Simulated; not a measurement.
# O7As2Mg2, r2SCAN: a self-consistent calculation at fixed positions

Program: an electronic-structure code (development build), plane waves with its own PAW datasets. The cell is strained, with displaced atoms. It was generated, and needn't be a real material.

## Input

Lengths are in Å, energies in eV and positions fractional. Keys for the starting density, mixing and convergence are left out.

```yaml
crystal:
  lattice:
    - [3.228446, 4.32026, -0.033247]
    - [3.331583, -4.400083, 0.00064]
    - [1.160842, 0.004564, -4.567508]
  atoms:
    - { symbol: O, position: [0.40305, 0.071993, 0.298555] }
    - { symbol: O, position: [0.933568, 0.602127, 0.717906] }
    - { symbol: O, position: [0.609934, 0.936932, 0.707464] }
    - { symbol: O, position: [0.063867, 0.399876, 0.290886] }
    - { symbol: As, position: [0.239124, 0.233793, 0.11533] }
    - { symbol: As, position: [0.769312, 0.769294, 0.882912] }
    - { symbol: O, position: [0.405432, 0.407389, 0.764098] }
    - { symbol: O, position: [0.589226, 0.590775, 0.23759] }
    - { symbol: O, position: [0.989877, 0.993914, 0.988788] }
    - { symbol: Mg, position: [0.305616, 0.708165, 0.487603] }
    - { symbol: Mg, position: [0.693006, 0.298696, 0.500095] }
kpoints:
  mp_grid: { grid: [4, 4, 4], shift: [0.5, 0.0, 0.5] }
magnetization:
  spin_polarized: false
scf:
  occupations: { method: fermi_dirac }
  lower_state_search: "off"
hamiltonian:
  pseudopotentials: { kind: paw }
  xc: r2scan
basis:
  ecutwfc: 500
```

## Result

- Free energy: -17565.6067 eV per cell, -1596.8733 eV per atom (its zero depends on the PAW datasets)
- Energy extrapolated to zero smearing: -17565.6067 eV per cell
- Valence electrons: 92
- k-points at the start of the run: 32
- Spin: not polarised

Electrons near each atom are the smooth valence density's integral over a sphere (radii in Å: O 0.95, As 1.40, Mg 1.40). The spheres may overlap, only waves up to 11 Å⁻¹ are summed, and the values aren't ionic charges.

| Atom | Electrons |
|---|---|
| O 1 | 5.87 |
| O 2 | 5.88 |
| O 3 | 5.89 |
| O 4 | 5.82 |
| As 5 | 16.14 |
| As 6 | 16.92 |
| O 7 | 5.79 |
| O 8 | 5.79 |
| O 9 | 5.93 |
| Mg 10 | 9.46 |
| Mg 11 | 9.52 |

Long-wave Fourier components of the smooth valence density, as the integral over the cell of the density times exp(-iG·r), in electrons:

| h k l | d, Å | Re | Im |
|---|---|---|---|
| 0 1 0 | 5.195 | -4.65 | 0.02 |
| 1 0 0 | 5.071 | -5.93 | 0.59 |
| 0 0 1 | 4.562 | 2.19 | 0.00 |
| 1 -1 0 | 4.359 | 16.0 | -0.46 |
| 0 1 1 | 3.830 | -8.71 | 1.19 |
| 1 0 1 | 3.802 | -8.11 | 1.58 |
| 1 1 0 | 3.174 | -15.2 | 1.65 |
| 1 -1 1 | 3.164 | 34.3 | 1.13 |
| 1 -1 -1 | 3.139 | 34.0 | -0.89 |
| 0 1 -1 | 3.130 | 25.6 | -0.53 |
| 1 0 -1 | 3.091 | 28.0 | -0.94 |
| 1 1 1 | 2.980 | -33.8 | 0.81 |
| 1 -2 0 | 2.668 | 8.64 | 0.39 |
| 2 -1 0 | 2.618 | 7.53 | 0.50 |

This state isn't known to be the ground state.
